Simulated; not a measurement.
# Se4SnCdNi2, B3LYP: a self-consistent calculation at fixed positions

Program: an electronic-structure code (development build), plane waves with its own PAW datasets. The cell is a known structure type with other elements put in, then strained and with its atoms displaced. It was generated, and needn't be a real material.

## Input

Lengths are in Å, energies in eV and positions fractional. Keys for the starting density, mixing and convergence are left out.

```yaml
crystal:
  lattice:
    - [0.004092, 5.613598, -0.001656]
    - [5.63448, 0.004092, 0.00451]
    - [2.814877, 2.810463, -5.497894]
  atoms:
    - { symbol: Se, position: [0.400728, 0.393424, 0.728928] }
    - { symbol: Se, position: [0.639492, 0.133125, 0.26658] }
    - { symbol: Se, position: [0.891936, 0.872952, 0.716648] }
    - { symbol: Se, position: [0.129875, 0.553428, 0.288373] }
    - { symbol: Sn, position: [0.498275, 0.503959, 0.001306] }
    - { symbol: Cd, position: [0.996297, 0.97412, 0.028479] }
    - { symbol: Ni, position: [0.741247, 0.235168, 0.481682] }
    - { symbol: Ni, position: [0.232613, 0.790206, 0.453629] }
kpoints:
  mp_grid: { grid: [3, 2, 2], shift: [0, 0, 0] }
magnetization:
  spin_polarized: false
scf:
  occupations: { method: fermi_dirac }
hamiltonian:
  pseudopotentials: { kind: paw }
  xc: b3lyp
basis:
  ecutwfc: 420
```

## Result

The hybrid ran on the mesh above. Its free energy and density were then corrected to a 4×4×4 mesh, by adding the change that a BLYP run showed between the two meshes.

- Free energy: -47914.9683 eV per cell, -5989.3710 eV per atom (its zero depends on the PAW datasets)
- Valence electrons: 134
- k-points at the start of the run: 8
- Spin: not polarised

Electrons near each atom are the smooth valence density's integral over a sphere (radii in Å: Se 1.40, Sn 1.40, Cd 1.40, Ni 1.38). The spheres may overlap, only waves up to 11 Å⁻¹ are summed, and the values aren't ionic charges.

| Atom | Electrons |
|---|---|
| Se 1 | 15.17 |
| Se 2 | 15.55 |
| Se 3 | 15.29 |
| Se 4 | 15.43 |
| Sn 5 | 12.62 |
| Cd 6 | 18.85 |
| Ni 7 | 18.12 |
| Ni 8 | 17.77 |

Long-wave Fourier components of the smooth valence density, as its integral over the cell times exp(-iG·r), in electrons:

| h k l | d, Å | Re | Im |
|---|---|---|---|
| 0 0 1 | 5.499 | -13.1 | -9.70 |
| 0 1 0 | 5.018 | 6.31 | -1.80 |
| 0 1 1 | 5.011 | -2.11 | 0.89 |
| 1 0 1 | 5.001 | 0.41 | -4.14 |
| 1 0 0 | 4.999 | 6.94 | 1.49 |
| 1 1 1 | 3.980 | -4.75 | -6.82 |
| 1 -1 0 | 3.974 | -2.84 | -2.38 |
| 1 1 0 | 3.225 | 51.6 | 46.6 |
| 1 -1 1 | 3.223 | 54.4 | 48.1 |
| 1 1 2 | 3.223 | 47.2 | -35.7 |
| 1 -1 -1 | 3.219 | 43.0 | -44.7 |
| 0 1 -1 | 3.075 | 4.59 | 4.21 |
| 0 1 2 | 3.071 | 9.93 | -2.29 |
| 1 0 2 | 3.070 | 13.7 | -2.19 |

This state isn't known to be the ground state.
